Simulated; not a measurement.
# Al2Ti6, a composed functional: a self-consistent calculation at fixed positions

Program: an electronic-structure code (development build), plane waves with its own PAW datasets. The cell matches entry 1545054 of the Crystallography Open Database, at 0.960 times its volume per atom.

## Input

Lengths are in Å, energies in eV and positions fractional. Keys for the starting density, mixing and convergence are left out.

```yaml
crystal:
  lattice:
    - [5.69048457, 0.0, 0.0]
    - [-2.84524722, 4.92810369, 0.0]
    - [0.0, 0.0, 4.57999741]
  atoms:
    - { symbol: Al, position: [0.3333, 0.6667, 0.25] }
    - { symbol: Al, position: [0.6666, 0.3333, 0.75] }
    - { symbol: Ti, position: [0.833, 0.666, 0.25] }
    - { symbol: Ti, position: [0.167, 0.833, 0.75] }
    - { symbol: Ti, position: [0.334, 0.167, 0.25] }
    - { symbol: Ti, position: [0.167, 0.334, 0.75] }
    - { symbol: Ti, position: [0.833, 0.167, 0.25] }
    - { symbol: Ti, position: [0.666, 0.833, 0.75] }
kpoints:
  mp_grid: { grid: [4, 4, 4], shift: [0.0, 0.0, 0.5] }
magnetization:
  spin_polarized: false
scf:
  occupations: { method: cold, width: 0.099 }
  lower_state_search: "off"
hamiltonian:
  pseudopotentials: { kind: paw }
  xc: { exchange: { slater: 0.62, b88: 0.38 }, correlation: pbe }
basis:
  ecutwfc: 420
```

## Result

- Free energy: -15774.0878 eV per cell, -1971.7610 eV per atom (its zero depends on the PAW datasets)
- Energy extrapolated to zero smearing: -15774.0938 eV per cell
- Valence electrons: 78
- k-points at the start of the run: 14
- Spin: not polarised

Electrons near each atom are the smooth valence density's integral over a sphere (radii in Å: Al 1.40, Ti 1.40). The spheres may overlap, only waves up to 11 Å⁻¹ are summed, and the values aren't ionic charges.

| Atom | Electrons |
|---|---|
| Al 1 | 2.36 |
| Al 2 | 2.36 |
| Ti 3 | 11.04 |
| Ti 4 | 11.04 |
| Ti 5 | 11.04 |
| Ti 6 | 11.04 |
| Ti 7 | 11.04 |
| Ti 8 | 11.04 |

Long-wave Fourier components of the smooth valence density, as its integral over the cell times exp(-iG·r), in electrons:

| h k l | d, Å | Re | Im |
|---|---|---|---|
| 1 -1 0 | 4.928 | 7.92 | 0.00 |
| 1 0 0 | 4.928 | 7.92 | 0.00 |
| 0 1 0 | 4.928 | 7.92 | 0.00 |
| 1 -1 1 | 3.355 | -12.4 | 0.00 |
| 1 -1 -1 | 3.355 | 12.4 | 0.00 |
| 1 0 1 | 3.355 | 12.4 | 0.00 |
| 1 0 -1 | 3.355 | -12.4 | 0.00 |
| 0 1 1 | 3.355 | -12.4 | 0.00 |
| 0 1 -1 | 3.355 | 12.4 | 0.00 |
| 2 -1 0 | 2.845 | -13.0 | 0.00 |
| 1 1 0 | 2.845 | -13.0 | 0.00 |
| 1 -2 0 | 2.845 | -13.0 | 0.00 |
| 2 -2 0 | 2.464 | -18.4 | 0.00 |
| 2 0 0 | 2.464 | -18.4 | 0.00 |

This state isn't known to be the ground state.
